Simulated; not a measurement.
# Cd2H8, PBE: a self-consistent calculation at fixed positions

Program: an electronic-structure code (development build), plane waves with its own PAW datasets. The cell is a known structure type with other elements put in, at an estimated volume. It was generated, and needn't be a real material.

## Input

Lengths are in Å, energies in eV and positions fractional. Keys for the starting density, mixing and convergence are left out.

```yaml
crystal:
  lattice:
    - [0.0, 4.440123, 0.0]
    - [4.332446, -2.220062, 0.0]
    - [-0.149575, 2.220062, -7.457396]
  atoms:
    - { symbol: Cd, position: [0.9258, 0.75, 0.75] }
    - { symbol: Cd, position: [0.0742, 0.25, 0.25] }
    - { symbol: H, position: [0.9698, 0.4509, 0.8035] }
    - { symbol: H, position: [0.3224, 0.0491, 0.6965] }
    - { symbol: H, position: [0.0302, 0.5491, 0.1965] }
    - { symbol: H, position: [0.6776, 0.9509, 0.3035] }
    - { symbol: H, position: [0.7493, 0.6467, 0.5765] }
    - { symbol: H, position: [0.6791, 0.8533, 0.9235] }
    - { symbol: H, position: [0.2507, 0.3533, 0.4235] }
    - { symbol: H, position: [0.3209, 0.1467, 0.0765] }
kpoints:
  mp_grid: { grid: [5, 4, 3], shift: [0.5, 0.0, 0.5] }
magnetization:
  spin_polarized: false
scf:
  occupations: { method: gaussian, width: 0.2879 }
  lower_state_search: "off"
hamiltonian:
  pseudopotentials: { kind: paw }
  xc: pbe
basis:
  ecutwfc: 420
```

## Result

- Free energy: -16623.9207 eV per cell, -1662.3921 eV per atom (its zero depends on the PAW datasets)
- Energy extrapolated to zero smearing: -16623.7766 eV per cell
- Valence electrons: 48
- k-points at the start of the run: 31
- Spin: not polarised

Electrons near each atom are the smooth valence density's integral over a sphere (radii in Å: Cd 1.40, H 0.66). The spheres may overlap, only waves up to 11 Å⁻¹ are summed, and the values aren't ionic charges.

| Atom | Electrons |
|---|---|
| Cd 1 | 19.14 |
| Cd 2 | 19.14 |
| H 3 | 0.59 |
| H 4 | 0.59 |
| H 5 | 0.59 |
| H 6 | 0.59 |
| H 7 | 0.60 |
| H 8 | 0.60 |
| H 9 | 0.60 |
| H 10 | 0.60 |

Long-wave Fourier components of the smooth valence density, as its integral over the cell times exp(-iG·r), in electrons:

| h k l | d, Å | Re | Im |
|---|---|---|---|
| 1 0 0 | 3.828 | 27.5 | 0.00 |
| 1 -1 1 | 3.828 | 27.5 | 0.00 |
| 1 0 1 | 3.811 | -13.9 | 0.00 |
| 1 -1 0 | 3.811 | 13.9 | 0.00 |
| 0 1 -1 | 3.779 | 31.4 | 0.00 |
| 0 0 2 | 3.729 | -30.9 | 0.00 |
| 0 1 1 | 3.713 | -29.8 | 0.00 |
| 1 0 -1 | 3.107 | 12.7 | 0.00 |
| 1 -1 2 | 3.107 | -12.7 | 0.00 |
| 1 0 2 | 3.080 | -26.0 | 0.00 |
| 1 -1 -1 | 3.080 | -26.0 | 0.00 |
| 1 1 0 | 2.396 | -13.5 | 0.00 |
| 1 -2 1 | 2.396 | 13.5 | 0.00 |
| 1 0 -2 | 2.391 | -20.0 | 0.00 |

This state isn't known to be the ground state.
